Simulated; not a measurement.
# Ga, PBE: a self-consistent calculation at fixed positions

Program: an electronic-structure code (development build), plane waves with its own PAW datasets. The system is an isolated atom, molecule or cluster in a periodic box.

## Input

Lengths are in Å, energies in eV and positions fractional. Keys for the starting density, mixing and convergence are left out.

```yaml
crystal:
  lattice:
    - [9.550085, 0.0, 0.0]
    - [0.0, 8.314753, 0.0]
    - [0.0, 0.0, 10.838477]
  atoms:
    - { symbol: Ga, position: [0.422146, 0.52472, 0.216536] }
kpoints:
  mp_grid: { grid: [1, 1, 1], shift: [0.0, 0.0, 0.0] }
magnetization:
  spin_polarized: false
scf:
  occupations: { method: gaussian, width: 0.0498 }
  lower_state_search: "off"
hamiltonian:
  pseudopotentials: { kind: paw }
  xc: pbe
basis:
  ecutwfc: 420
```

## Result

- Free energy: -3780.1562 eV per cell, -3780.1562 eV per atom (its zero depends on the PAW datasets)
- Energy extrapolated to zero smearing: -3780.1308 eV per cell
- Valence electrons: 13
- k-points at the start of the run: 1
- Spin: not polarised

Electrons near each atom are the smooth valence density's integral over a sphere (radii in Å: Ga 1.40). The spheres may overlap, only waves up to 11 Å⁻¹ are summed, and the values aren't ionic charges.

| Atom | Electrons |
|---|---|
| Ga 1 | 11.49 |

Long-wave Fourier components of the smooth valence density, as its integral over the cell times exp(-iG·r), in electrons:

| h k l | d, Å | Re | Im |
|---|---|---|---|
| 0 0 1 | 10.838 | 2.60 | -12.2 |
| 1 0 0 | 9.550 | -10.9 | -5.80 |
| 0 1 0 | 8.315 | -12.1 | 1.89 |
| 1 0 1 | 7.165 | -7.64 | 9.09 |
| 1 0 -1 | 7.165 | 3.27 | -11.4 |
| 0 1 1 | 6.597 | -0.65 | 11.7 |
| 0 1 -1 | 6.597 | -4.21 | -11.0 |
| 1 1 0 | 6.271 | 11.0 | 3.82 |
| 1 -1 0 | 6.271 | 9.33 | 7.01 |
| 1 1 1 | 5.428 | 5.84 | -9.65 |
| 1 1 -1 | 5.428 | -1.39 | 11.2 |
| 1 -1 1 | 5.428 | 8.51 | -7.40 |
| 1 -1 -1 | 5.428 | -4.74 | 10.2 |
| 0 0 2 | 5.419 | -10.2 | -4.56 |

This state isn't known to be the ground state.
